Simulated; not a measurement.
# O8W2CdLi, PBE: a self-consistent calculation at fixed positions

Program: an electronic-structure code (development build), plane waves with its own PAW datasets. The cell is a crystal's, with a point defect. It was generated, and needn't be a real material.

## Input

Lengths are in Å, energies in eV and positions fractional. Keys for the starting density, mixing and convergence are left out.

```yaml
crystal:
  lattice:
    - [5.025317, -0.094659, 0.079335]
    - [2.162802, 5.03381, -0.115788]
    - [0.468085, 1.790183, 5.656443]
  atoms:
    - { symbol: O, position: [0.266406, 0.268469, 0.085195] }
    - { symbol: O, position: [0.725141, 0.734212, 0.91692] }
    - { symbol: W, position: [0.264371, 0.964779, 0.337164] }
    - { symbol: W, position: [0.720419, 0.043076, 0.661504] }
    - { symbol: Cd, position: [0.496829, 0.514455, 0.994753] }
    - { symbol: O, position: [0.854622, 0.215995, 0.351176] }
    - { symbol: O, position: [0.146978, 0.777856, 0.657261] }
    - { symbol: Li, position: [0.055417, 0.426476, 0.766748] }
    - { symbol: O, position: [0.244714, 0.757281, 0.16915] }
    - { symbol: O, position: [0.760468, 0.251317, 0.823144] }
    - { symbol: O, position: [0.658358, 0.798041, 0.438696] }
    - { symbol: O, position: [0.334718, 0.219832, 0.563186] }
kpoints:
  mp_grid: { grid: [4, 4, 3], shift: [0.5, 0.5, 0.0] }
magnetization:
  spin_polarized: false
scf:
  occupations: { method: fermi_dirac }
  lower_state_search: "off"
hamiltonian:
  pseudopotentials: { kind: paw }
  xc: pbe
basis:
  ecutwfc: 420
```

## Result

- Free energy: -33768.7605 eV per cell, -2814.0634 eV per atom (its zero depends on the PAW datasets)
- Energy extrapolated to zero smearing: -33768.6905 eV per cell
- Valence electrons: 99
- k-points at the start of the run: 24
- Spin: not polarised

Electrons near each atom are the smooth valence density's integral over a sphere (radii in Å: O 0.95, W 1.40, Cd 1.40, Li 1.40). The spheres may overlap, only waves up to 11 Å⁻¹ are summed, and the values aren't ionic charges.

| Atom | Electrons |
|---|---|
| O 1 | 5.72 |
| O 2 | 5.74 |
| W 3 | 13.36 |
| W 4 | 13.36 |
| Cd 5 | 19.42 |
| O 6 | 5.70 |
| O 7 | 5.71 |
| Li 8 | 3.35 |
| O 9 | 5.83 |
| O 10 | 5.84 |
| O 11 | 5.65 |
| O 12 | 5.70 |

Long-wave Fourier components of the smooth valence density, as its integral over the cell times exp(-iG·r), in electrons:

| h k l | d, Å | Re | Im |
|---|---|---|---|
| 0 0 1 | 5.699 | 4.14 | 3.20 |
| 0 1 0 | 4.880 | 5.05 | -0.07 |
| 1 0 0 | 4.655 | -17.0 | -1.43 |
| 0 1 1 | 4.345 | -26.0 | -0.96 |
| 1 1 0 | 4.237 | 15.3 | -1.46 |
| 1 1 1 | 3.823 | -4.20 | -3.42 |
| 1 0 -1 | 3.646 | 4.65 | -1.47 |
| 1 0 1 | 3.565 | -30.1 | 0.19 |
| 0 1 -1 | 3.286 | -29.6 | 4.68 |
| 1 1 -1 | 3.092 | 27.6 | -0.21 |
| 1 -1 0 | 2.880 | 6.80 | 3.18 |
| 0 0 2 | 2.849 | 7.51 | 0.94 |
| 0 1 2 | 2.822 | -17.7 | 1.19 |
| 1 -1 -1 | 2.775 | 20.9 | 2.91 |

This state isn't known to be the ground state.
